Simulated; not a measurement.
# K2RuO2, r2SCAN with spin-orbit coupling: a self-consistent calculation at fixed positions

Program: an electronic-structure code (development build), plane waves with its own PAW datasets. The cell is a known structure type with other elements put in, then strained and with its atoms displaced. It was generated, and needn't be a real material.

## Input

Lengths are in Å, energies in eV and positions fractional. Keys for the starting density, mixing and convergence are left out.

```yaml
crystal:
  lattice:
    - [0.023962, 4.0214, 0.129228]
    - [3.892325, 0.023962, -0.004842]
    - [1.966006, 1.812819, -6.571409]
  atoms:
    - { symbol: K, position: [0.634698, 0.665456, 0.700293] }
    - { symbol: K, position: [0.347879, 0.32364, 0.311858] }
    - { symbol: Ru, position: [0.99458, 0.024616, 0.004581], spin: 2, spin_axis: [0.27711, 0.25552, -0.92624] }
    - { symbol: O, position: [0.875743, 0.888734, 0.25554] }
    - { symbol: O, position: [0.165079, 0.181242, 0.737514] }
kpoints:
  mp_grid: { grid: [5, 5, 3], shift: [0.0, 0.0, 0.5] }
magnetization:
  noncollinear: true
  spin_orbit: true
scf:
  occupations: { method: fermi_dirac, width: 0.0485 }
hamiltonian:
  pseudopotentials: { kind: paw_fr }
  xc: r2scan
basis:
  ecutwfc: 500
```

## Result

- Free energy: -10104.6970 eV per cell, -2020.9394 eV per atom (its zero depends on the PAW datasets)
- Energy extrapolated to zero smearing: -10104.6922 eV per cell
- Valence electrons: 46
- k-points at the start of the run: 75
- Spin: spinor wavefunctions
- Total spin moment of the cell: about (-0.1, 0.0, 0.0) μB

Electrons near each atom are the smooth valence density's integral over a sphere (radii in Å: K 1.40, Ru 1.40, O 0.95). The spheres may overlap, only waves up to 11 Å⁻¹ are summed, and the values aren't ionic charges. The spin moments are the program's own, under a smooth weight round each atom that overlaps its neighbours', so an atom can show some of a neighbour's spin and they needn't add up to the total.

| Atom | Electrons | Spin moment (x, y, z), μB |
|---|---|---|
| K 1 | 7.87 | 0.00, 0.00, 0.00 |
| K 2 | 7.86 | 0.00, 0.00, 0.00 |
| Ru 3 | 16.11 | -0.03, 0.00, -0.02 |
| O 4 | 5.83 | -0.01, 0.00, -0.01 |
| O 5 | 5.70 | -0.01, 0.00, -0.01 |

Long-wave Fourier components of the smooth valence density, as its integral over the cell times exp(-iG·r), in electrons:

| h k l | d, Å | Re | Im |
|---|---|---|---|
| 0 0 1 | 6.623 | 8.49 | -0.17 |
| 1 0 0 | 3.912 | 10.1 | -0.85 |
| 1 0 1 | 3.776 | 12.5 | -0.82 |
| 0 1 1 | 3.737 | 10.6 | -3.50 |
| 0 1 0 | 3.731 | 11.3 | -3.28 |
| 0 0 2 | 3.312 | -7.20 | -0.45 |
| 1 0 -1 | 3.070 | 12.1 | 2.67 |
| 0 1 2 | 2.924 | 12.2 | -1.26 |
| 0 1 -1 | 2.915 | 11.9 | 1.29 |
| 1 0 2 | 2.881 | 12.6 | 0.12 |
| 1 1 1 | 2.812 | 26.2 | -3.56 |
| 1 -1 0 | 2.778 | 26.3 | 2.59 |
| 1 1 0 | 2.629 | 2.64 | -0.56 |
| 1 -1 -1 | 2.605 | 5.89 | 1.64 |

This state isn't known to be the ground state.
